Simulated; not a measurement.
# MnCl2, PBE: a self-consistent calculation at fixed positions

Program: an electronic-structure code (development build), plane waves with its own PAW datasets. The cell is strained, with displaced atoms. It was generated, and needn't be a real material.

## Input

Lengths are in Å, energies in eV and positions fractional. Keys for the starting density, mixing and convergence are left out.

```yaml
crystal:
  lattice:
    - [3.671565, 0.048933, -0.007785]
    - [-1.793405, 3.269215, 0.007663]
    - [-0.040551, -2.188906, 6.123469]
  atoms:
    - { symbol: Mn, position: [0.007277, 0.02112, 0.003327] }
    - { symbol: Cl, position: [0.317218, 0.554692, 0.770063] }
    - { symbol: Cl, position: [0.7654, 0.492905, 0.257375] }
kpoints:
  mp_grid: { grid: [6, 6, 3], shift: [0.0, 0.0, 0.0] }
magnetization:
  spin_polarized: false
scf:
  occupations: { method: fermi_dirac }
  lower_state_search: "off"
hamiltonian:
  pseudopotentials: { kind: paw }
  xc: pbe
basis:
  ecutwfc: 420
```

## Result

- Free energy: -6058.0564 eV per cell, -2019.3521 eV per atom (its zero depends on the PAW datasets)
- Energy extrapolated to zero smearing: -6057.9397 eV per cell
- Valence electrons: 29
- k-points at the start of the run: 56
- Spin: not polarised

Electrons near each atom are the smooth valence density's integral over a sphere (radii in Å: Mn 1.40, Cl 1.28). The spheres may overlap, only waves up to 11 Å⁻¹ are summed, and the values aren't ionic charges.

| Atom | Electrons |
|---|---|
| Mn 1 | 13.91 |
| Cl 2 | 6.14 |
| Cl 3 | 6.12 |

Long-wave Fourier components of the smooth valence density, as the integral over the cell of the density times exp(-iG·r), in electrons:

| h k l | d, Å | Re | Im |
|---|---|---|---|
| 0 0 1 | 6.126 | 13.9 | -0.34 |
| 0 1 -1 | 3.240 | 11.9 | -1.28 |
| 1 0 0 | 3.192 | 9.48 | -0.15 |
| 1 -1 0 | 3.127 | 10.3 | 0.95 |
| 0 1 0 | 3.102 | 3.41 | -0.33 |
| 0 0 2 | 3.063 | 3.47 | 0.80 |
| 1 0 -1 | 3.060 | 3.47 | 0.99 |
| 1 -1 1 | 2.993 | 3.52 | 2.07 |
| 0 1 -2 | 2.673 | 15.3 | -0.76 |
| 1 0 1 | 2.646 | 14.7 | -2.47 |
| 1 -1 -1 | 2.616 | 14.9 | 0.89 |
| 0 1 1 | 2.455 | 7.77 | -1.09 |
| 1 0 -2 | 2.435 | 9.34 | -0.05 |
| 1 -1 2 | 2.395 | 8.60 | 0.51 |

This state isn't known to be the ground state. Spin polarisation was switched off, and a magnetic state may lie much lower.
